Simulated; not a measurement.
# Yb2Bi4Mg4, PBE: a self-consistent calculation at fixed positions

Program: an electronic-structure code (development build), plane waves with its own PAW datasets. The cell is disordered. It was generated, and needn't be a real material.

## Input

Lengths are in Å, energies in eV and positions fractional. Keys for the starting density, mixing and convergence are left out.

```yaml
crystal:
  lattice:
    - [6.314409, 0.905908, -0.071207]
    - [0.276009, 7.43525, 0.556976]
    - [-0.309418, -1.146037, 6.282859]
  atoms:
    - { symbol: Yb, position: [0.760163, 0.87587, 0.35036] }
    - { symbol: Yb, position: [0.095462, 0.11142, 0.690041] }
    - { symbol: Bi, position: [0.190876, 0.430812, 0.04821] }
    - { symbol: Bi, position: [0.635234, 0.320532, 0.255809] }
    - { symbol: Bi, position: [0.337385, 0.698422, 0.404652] }
    - { symbol: Bi, position: [0.531959, 0.29208, 0.709678] }
    - { symbol: Mg, position: [0.093738, 0.811327, 0.991145] }
    - { symbol: Mg, position: [0.292415, 0.088594, 0.244031] }
    - { symbol: Mg, position: [0.002778, 0.482698, 0.471003] }
    - { symbol: Mg, position: [0.735004, 0.623847, 0.832036] }
kpoints:
  mp_grid: { grid: [3, 3, 3], shift: [0.0, 0.5, 0.0] }
magnetization:
  spin_polarized: false
scf:
  occupations: { method: fermi_dirac }
  lower_state_search: "off"
hamiltonian:
  pseudopotentials: { kind: paw }
  xc: pbe
basis:
  ecutwfc: 420
```

## Result

- Free energy: -84870.3349 eV per cell, -8487.0335 eV per atom (its zero depends on the PAW datasets)
- Energy extrapolated to zero smearing: -84870.1688 eV per cell
- Valence electrons: 148
- k-points at the start of the run: 14
- Spin: not polarised

Electrons near each atom are the smooth valence density's integral over a sphere (radii in Å: Yb 1.40, Bi 1.40, Mg 1.40). The spheres may overlap, only waves up to 11 Å⁻¹ are summed, and the values aren't ionic charges.

| Atom | Electrons |
|---|---|
| Yb 1 | 22.00 |
| Yb 2 | 22.02 |
| Bi 3 | 12.99 |
| Bi 4 | 12.89 |
| Bi 5 | 12.90 |
| Bi 6 | 12.87 |
| Mg 7 | 8.95 |
| Mg 8 | 8.93 |
| Mg 9 | 8.94 |
| Mg 10 | 8.79 |

Long-wave Fourier components of the smooth valence density, as its integral over the cell times exp(-iG·r), in electrons:

| h k l | d, Å | Re | Im |
|---|---|---|---|
| 0 1 0 | 7.311 | 2.85 | -7.34 |
| 0 0 1 | 6.343 | -17.8 | -11.0 |
| 1 0 0 | 6.264 | 9.57 | -6.11 |
| 1 1 0 | 5.215 | -1.56 | 6.62 |
| 0 1 -1 | 5.031 | -30.1 | -1.89 |
| 1 0 -1 | 4.614 | -6.01 | -24.6 |
| 0 1 1 | 4.583 | 6.97 | -3.24 |
| 1 -1 0 | 4.402 | 22.9 | -6.87 |
| 1 0 1 | 4.315 | 11.9 | 2.26 |
| 1 1 -1 | 4.295 | -23.2 | -2.38 |
| 1 1 1 | 3.806 | 22.9 | 15.4 |
| 0 2 0 | 3.655 | -6.89 | 6.35 |
| 1 -1 1 | 3.633 | 12.9 | 4.48 |
| 1 -1 -1 | 3.600 | -13.0 | -30.6 |

This state isn't known to be the ground state.
